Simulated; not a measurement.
# Cr2Mn4O8, PBE +U: a self-consistent calculation at fixed positions

Program: an electronic-structure code (development build), plane waves with its own PAW datasets. The cell is a known structure type with other elements put in, at an estimated volume. It was generated, and needn't be a real material.

## Input

Lengths are in Å, energies in eV and positions fractional. Keys for the starting density, mixing and convergence are left out.

```yaml
crystal:
  lattice:
    - [0.0, 4.0207093, 4.0207093]
    - [4.0207093, 0.0, 4.0207093]
    - [4.0207093, 4.0207093, 0.0]
  atoms:
    - { symbol: Cr, position: [0.125, 0.125, 0.125], spin: 3.0 }
    - { symbol: Cr, position: [0.875, 0.875, 0.875], spin: 3.0 }
    - { symbol: Mn, position: [0.5, 0.5, 0.5], spin: 4.5 }
    - { symbol: Mn, position: [0.0, 0.5, 0.5], spin: 4.5 }
    - { symbol: Mn, position: [0.5, 0.5, 0.0], spin: 4.5 }
    - { symbol: Mn, position: [0.5, 0.0, 0.5], spin: 4.5 }
    - { symbol: O, position: [0.264, 0.264, 0.264] }
    - { symbol: O, position: [0.292, 0.736, 0.736] }
    - { symbol: O, position: [0.264, 0.264, 0.708] }
    - { symbol: O, position: [0.736, 0.292, 0.736] }
    - { symbol: O, position: [0.708, 0.264, 0.264] }
    - { symbol: O, position: [0.736, 0.736, 0.736] }
    - { symbol: O, position: [0.264, 0.708, 0.264] }
    - { symbol: O, position: [0.736, 0.736, 0.292] }
kpoints:
  mp_grid: { grid: [4, 4, 4], shift: [0.0, 0.0, 0.0] }
magnetization:
  spin_polarized: true
scf:
  occupations: { method: fermi_dirac }
  lower_state_search: full
hamiltonian:
  pseudopotentials: { kind: paw }
  xc: pbe
  hubbard:
    projectors: all-electron-ortho-atomic
    sites:
      - { species: Cr, l: d, u_eff: 5.56 }
      - { species: Mn, l: d, u_eff: 1.6 }
basis:
  ecutwfc: 420
```

## Result

- Free energy: -26880.1801 eV per cell, -1920.0129 eV per atom (its zero depends on the PAW datasets)
- Energy extrapolated to zero smearing: -26880.1619 eV per cell
- Valence electrons: 136
- k-points at the start of the run: 36 (the crystal's symmetry wasn't imposed)
- Spin: collinear
- Total spin moment of the cell: about 0.0 μB

Electrons near each atom are the smooth valence density's integral over a sphere (radii in Å: Cr 1.40, Mn 1.40, O 0.95). The spheres may overlap, only waves up to 11 Å⁻¹ are summed, and the values aren't ionic charges. The spin moments are the program's own, from other spheres that don't overlap.

| Atom | Electrons | Spin moment, μB |
|---|---|---|
| Cr 1 | 13.90 | -2.93 |
| Cr 2 | 13.90 | -2.93 |
| Mn 3 | 16.08 | 1.63 |
| Mn 4 | 16.09 | 1.57 |
| Mn 5 | 16.09 | 1.57 |
| Mn 6 | 16.05 | 1.64 |
| O 7 | 5.87 | 0.02 |
| O 8 | 5.87 | 0.03 |
| O 9 | 5.87 | 0.03 |
| O 10 | 5.86 | 0.04 |
| O 11 | 5.87 | 0.03 |
| O 12 | 5.87 | 0.02 |
| O 13 | 5.86 | 0.04 |
| O 14 | 5.87 | 0.03 |

Long-wave Fourier components of the smooth valence density, as its integral over the cell times exp(-iG·r), in electrons:

| h k l | d, Å | Re | Im |
|---|---|---|---|
| 0 0 1 | 4.643 | -14.5 | 0.00 |
| 0 1 0 | 4.643 | -14.3 | 0.00 |
| 1 0 0 | 4.643 | -14.5 | 0.00 |
| 1 1 1 | 4.643 | 14.5 | 0.00 |
| 0 1 1 | 4.021 | 0.11 | 0.00 |
| 1 0 1 | 4.021 | -0.16 | 0.00 |
| 1 1 0 | 4.021 | 0.11 | 0.00 |
| 0 1 -1 | 2.843 | 19.3 | 0.00 |
| 1 0 -1 | 2.843 | 19.0 | 0.00 |
| 1 1 2 | 2.843 | -19.0 | 0.00 |
| 1 2 1 | 2.843 | -19.2 | 0.00 |
| 1 -1 0 | 2.843 | 19.3 | 0.00 |
| 2 1 1 | 2.843 | -19.0 | 0.00 |
| 0 1 2 | 2.425 | -27.9 | 0.00 |

This state isn't known to be the ground state.
